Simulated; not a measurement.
# ThSe, r2SCAN50: a self-consistent calculation at fixed positions

Program: an electronic-structure code (development build), plane waves with its own PAW datasets. The cell is a known structure type with other elements put in, at an estimated volume. It was generated, and needn't be a real material.

## Input

Lengths are in Å, energies in eV and positions fractional. Keys for the starting density, mixing and convergence are left out.

```yaml
crystal:
  lattice:
    - [0.0, 2.998699, 2.998699]
    - [2.998699, 0.0, 2.998699]
    - [2.998699, 2.998699, 0.0]
  atoms:
    - { symbol: Th, position: [0.0, 0.0, 0.0] }
    - { symbol: Se, position: [0.5, 0.5, 0.5] }
kpoints:
  mp_grid: { grid: [3, 3, 3], shift: [0, 0, 0] }
magnetization:
  spin_polarized: false
scf:
  occupations: { method: fermi_dirac }
hamiltonian:
  pseudopotentials: { kind: paw }
  xc: r2scan50
basis:
  ecutwfc: 500
```

## Result

The hybrid ran on the mesh above. Its free energy and density were then corrected to a 5×5×5 mesh, by adding the change that an r2SCAN run showed between the two meshes.

- Free energy: -18718.0944 eV per cell, -9359.0472 eV per atom (its zero depends on the PAW datasets)
- Valence electrons: 28
- k-points at the start of the run: 4
- Spin: not polarised

Electrons near each atom are the smooth valence density's integral over a sphere (radii in Å: Th 1.40, Se 1.40). The spheres may overlap, only waves up to 11 Å⁻¹ are summed, and the values aren't ionic charges.

| Atom | Electrons |
|---|---|
| Th 1 | 8.41 |
| Se 2 | 15.33 |

Long-wave Fourier components of the smooth valence density, as its integral over the cell times exp(-iG·r), in electrons:

| h k l | d, Å | Re | Im |
|---|---|---|---|
| 0 0 1 | 3.463 | -7.05 | 0.00 |
| 0 1 0 | 3.463 | -7.05 | 0.00 |
| 1 0 0 | 3.463 | -7.05 | 0.00 |
| 1 1 1 | 3.463 | -7.05 | 0.00 |
| 0 1 1 | 2.999 | 14.5 | 0.00 |
| 1 0 1 | 2.999 | 14.5 | 0.00 |
| 1 1 0 | 2.999 | 14.5 | 0.00 |
| 0 1 -1 | 2.120 | 9.59 | 0.00 |
| 1 0 -1 | 2.120 | 9.59 | 0.00 |
| 1 1 2 | 2.120 | 9.59 | 0.00 |
| 1 -1 0 | 2.120 | 9.59 | 0.00 |
| 1 2 1 | 2.120 | 9.59 | 0.00 |
| 2 1 1 | 2.120 | 9.59 | 0.00 |
| 0 1 2 | 1.808 | -6.42 | 0.00 |

A later search on this cell and these settings reached a lower state, so the state above isn't the ground state.
